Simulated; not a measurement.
# Fe10Si6, a composed functional: a self-consistent calculation at fixed positions

Program: an electronic-structure code (development build), plane waves with its own PAW datasets. The cell is strained, with displaced atoms. It was generated, and needn't be a real material.

## Input

Lengths are in Å, energies in eV and positions fractional. Keys for the starting density, mixing and convergence are left out.

```yaml
crystal:
  lattice:
    - [6.654887, -0.009558, -0.025009]
    - [-3.33572, 5.825862, 0.031043]
    - [-0.017465, 0.014949, 4.695805]
  atoms:
    - { symbol: Fe, position: [0.310545, 0.662568, 0.008264] }
    - { symbol: Fe, position: [0.683356, 0.345247, 0.503329] }
    - { symbol: Fe, position: [0.66769, 0.322847, 0.991819] }
    - { symbol: Fe, position: [0.452624, 0.7361, 0.537738] }
    - { symbol: Fe, position: [0.224996, 0.927299, 0.183859] }
    - { symbol: Fe, position: [0.243066, 0.236467, 0.722872] }
    - { symbol: Fe, position: [0.986715, 0.198561, 0.243667] }
    - { symbol: Fe, position: [0.799834, 0.98988, 0.873516] }
    - { symbol: Fe, position: [0.769763, 0.732629, 0.194483] }
    - { symbol: Fe, position: [0.986636, 0.791219, 0.776083] }
    - { symbol: Si, position: [0.599703, 0.017619, 0.198087] }
    - { symbol: Si, position: [0.594806, 0.62189, 0.804752] }
    - { symbol: Si, position: [0.013077, 0.554927, 0.242453] }
    - { symbol: Si, position: [0.453664, 0.037528, 0.781286] }
    - { symbol: Si, position: [0.502656, 0.462435, 0.322] }
    - { symbol: Si, position: [0.939168, 0.397024, 0.7675] }
kpoints:
  mp_grid: { grid: [3, 3, 4], shift: [0.0, 0.0, 0.5] }
magnetization:
  spin_polarized: false
scf:
  occupations: { method: gaussian, width: 0.194 }
  lower_state_search: "off"
hamiltonian:
  pseudopotentials: { kind: paw }
  xc: { exchange: pbe, correlation: pbe }
basis:
  ecutwfc: 420
```

## Result

- Free energy: -48611.9306 eV per cell, -3038.2457 eV per atom (its zero depends on the PAW datasets)
- Energy extrapolated to zero smearing: -48611.6940 eV per cell
- Valence electrons: 184
- k-points at the start of the run: 18
- Spin: not polarised

Electrons near each atom are the smooth valence density's integral over a sphere (radii in Å: Fe 1.40, Si 1.40). The spheres may overlap, only waves up to 11 Å⁻¹ are summed, and the values aren't ionic charges.

| Atom | Electrons |
|---|---|
| Fe 1 | 16.63 |
| Fe 2 | 17.15 |
| Fe 3 | 17.39 |
| Fe 4 | 16.63 |
| Fe 5 | 16.20 |
| Fe 6 | 15.68 |
| Fe 7 | 15.92 |
| Fe 8 | 16.76 |
| Fe 9 | 16.82 |
| Fe 10 | 16.03 |
| Si 11 | 4.83 |
| Si 12 | 5.13 |
| Si 13 | 4.44 |
| Si 14 | 4.63 |
| Si 15 | 5.16 |
| Si 16 | 4.77 |

Long-wave Fourier components of the smooth valence density, as its integral over the cell times exp(-iG·r), in electrons:

| h k l | d, Å | Re | Im |
|---|---|---|---|
| 0 1 0 | 5.821 | 7.80 | 8.99 |
| 1 -1 0 | 5.785 | 5.57 | -2.70 |
| 1 0 0 | 5.770 | 0.85 | 13.4 |
| 0 0 1 | 4.696 | 22.3 | 1.37 |
| 0 1 1 | 3.666 | 14.1 | 9.24 |
| 1 -1 -1 | 3.663 | -2.92 | -8.44 |
| 1 0 -1 | 3.648 | 8.84 | 5.36 |
| 0 1 -1 | 3.643 | 6.99 | 8.36 |
| 1 0 1 | 3.636 | 15.8 | -1.51 |
| 1 -1 1 | 3.629 | -1.30 | 7.95 |
| 1 -2 0 | 3.356 | 20.2 | 2.51 |
| 1 1 0 | 3.348 | 30.7 | -10.4 |
| 2 -1 0 | 3.327 | 27.8 | -0.13 |
| 0 2 0 | 2.910 | -46.4 | 11.4 |

This state isn't known to be the ground state.
